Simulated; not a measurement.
# Ni2Ca4N4, a composed functional: a self-consistent calculation at fixed positions

Program: an electronic-structure code (development build), plane waves with its own PAW datasets. The cell is strained, with displaced atoms. It was generated, and needn't be a real material.

## Input

Lengths are in Å, energies in eV and positions fractional. Keys for the starting density, mixing and convergence are left out.

```yaml
crystal:
  lattice:
    - [0.002209, 7.179319, 0.008878]
    - [3.598934, 0.001104, -0.005737]
    - [1.809812, 1.787805, -6.158975]
  atoms:
    - { symbol: Ni, position: [0.003879, 0.013594, 0.994738] }
    - { symbol: Ni, position: [0.488561, 0.987196, 0.997597] }
    - { symbol: Ca, position: [0.180809, 0.339214, 0.294313] }
    - { symbol: Ca, position: [0.664845, 0.351018, 0.305109] }
    - { symbol: Ca, position: [0.329162, 0.662963, 0.708926] }
    - { symbol: Ca, position: [0.829912, 0.644838, 0.698369] }
    - { symbol: "N", position: [0.061611, 0.135626, 0.720179] }
    - { symbol: "N", position: [0.567496, 0.134521, 0.726024] }
    - { symbol: "N", position: [0.416885, 0.859129, 0.30441] }
    - { symbol: "N", position: [0.939049, 0.889784, 0.283855] }
kpoints:
  mp_grid: { grid: [3, 5, 3], shift: [0.5, 0.0, 0.0] }
magnetization:
  spin_polarized: false
scf:
  occupations: { method: gaussian, width: 0.0148 }
  lower_state_search: "off"
hamiltonian:
  pseudopotentials: { kind: paw }
  xc: { exchange: { pbe: 0.71, rpw86: 0.29 }, correlation: pbe }
basis:
  ecutwfc: 420
```

## Result

- Free energy: -20532.0140 eV per cell, -2053.2014 eV per atom (its zero depends on the PAW datasets)
- Energy extrapolated to zero smearing: -20532.0133 eV per cell
- Valence electrons: 96
- k-points at the start of the run: 23
- Spin: not polarised

Electrons near each atom are the smooth valence density's integral over a sphere (radii in Å: Ni 1.38, Ca 1.40, N 1.02). The spheres may overlap, only waves up to 11 Å⁻¹ are summed, and the values aren't ionic charges.

| Atom | Electrons |
|---|---|
| Ni 1 | 18.57 |
| Ni 2 | 18.43 |
| Ca 3 | 8.60 |
| Ca 4 | 8.53 |
| Ca 5 | 8.57 |
| Ca 6 | 8.56 |
| N 7 | 4.88 |
| N 8 | 4.91 |
| N 9 | 4.74 |
| N 10 | 4.79 |

Long-wave Fourier components of the smooth valence density, as its integral over the cell times exp(-iG·r), in electrons:

| h k l | d, Å | Re | Im |
|---|---|---|---|
| 1 0 0 | 6.897 | -0.35 | -2.53 |
| 0 0 1 | 6.158 | 19.2 | 1.11 |
| 1 0 1 | 5.398 | -0.49 | -1.42 |
| 1 0 -1 | 4.067 | 1.35 | -2.15 |
| 0 1 1 | 3.457 | 21.8 | 0.01 |
| 0 1 0 | 3.451 | 25.0 | -0.43 |
| 2 0 0 | 3.449 | 24.8 | 2.08 |
| 2 0 1 | 3.444 | 21.9 | 2.37 |
| 1 1 1 | 3.192 | 0.32 | -3.26 |
| 1 -1 0 | 3.188 | 0.23 | 0.54 |
| 1 0 2 | 3.157 | 0.57 | -1.59 |
| 0 0 2 | 3.079 | -4.21 | 3.14 |
| 1 -1 -1 | 2.999 | 0.32 | 3.07 |
| 1 1 0 | 2.994 | 1.33 | -4.34 |

This state isn't known to be the ground state.
